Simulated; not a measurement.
# S4Dy2, r2SCAN: a self-consistent calculation at fixed positions

Program: an electronic-structure code (development build), plane waves with its own PAW datasets. The cell is a known structure type with other elements put in, at an estimated volume. It was generated, and needn't be a real material.

## Input

Lengths are in Å, energies in eV and positions fractional. Keys for the starting density, mixing and convergence are left out.

```yaml
crystal:
  lattice:
    - [3.927599, 0.0, 0.0]
    - [0.0, 3.927599, 0.0]
    - [0.0, 0.0, 8.024921]
  atoms:
    - { symbol: S, position: [0.0, 0.0, 0.0] }
    - { symbol: S, position: [0.5, 0.5, 0.0] }
    - { symbol: S, position: [0.5, 0.0, 0.63] }
    - { symbol: S, position: [0.0, 0.5, 0.37] }
    - { symbol: Dy, position: [0.5, 0.0, 0.27] }
    - { symbol: Dy, position: [0.0, 0.5, 0.73] }
kpoints:
  mp_grid: { grid: [5, 5, 3], shift: [0.5, 0.5, 0.0] }
magnetization:
  spin_polarized: false
scf:
  occupations: { method: fermi_dirac }
  lower_state_search: standard
hamiltonian:
  pseudopotentials: { kind: paw }
  xc: r2scan
basis:
  ecutwfc: 500
```

## Result

- Free energy: -24860.9252 eV per cell, -4143.4875 eV per atom (its zero depends on the PAW datasets)
- Energy extrapolated to zero smearing: -24860.6516 eV per cell
- Valence electrons: 64
- k-points at the start of the run: 38 (the crystal's symmetry wasn't imposed)
- Spin: not polarised

Electrons near each atom are the smooth valence density's integral over a sphere (radii in Å: S 1.32, Dy 1.40). The spheres may overlap, only waves up to 11 Å⁻¹ are summed, and the values aren't ionic charges.

| Atom | Electrons |
|---|---|
| S 1 | 5.18 |
| S 2 | 5.19 |
| S 3 | 5.37 |
| S 4 | 5.37 |
| Dy 5 | 17.72 |
| Dy 6 | 17.72 |

Long-wave Fourier components of the smooth valence density, as its integral over the cell times exp(-iG·r), in electrons:

| h k l | d, Å | Re | Im |
|---|---|---|---|
| 0 0 1 | 8.025 | -1.35 | 0.00 |
| 0 0 2 | 4.013 | -21.9 | 0.00 |
| 0 1 1 | 3.528 | 0.00 | -22.7 |
| 0 1 -1 | 3.528 | 0.00 | 22.7 |
| 1 0 1 | 3.528 | 0.00 | 22.7 |
| 1 0 -1 | 3.528 | 0.00 | -22.7 |
| 0 1 2 | 2.807 | -0.01 | 1.20 |
| 0 1 -2 | 2.807 | -0.01 | -1.20 |
| 1 0 2 | 2.807 | -0.01 | -1.20 |
| 1 0 -2 | 2.807 | -0.01 | 1.20 |
| 1 1 0 | 2.777 | -23.8 | 0.00 |
| 1 -1 0 | 2.777 | -23.8 | 0.00 |
| 0 0 3 | 2.675 | 15.6 | 0.00 |
| 1 1 1 | 2.624 | 9.59 | 0.00 |

This state isn't known to be the ground state.
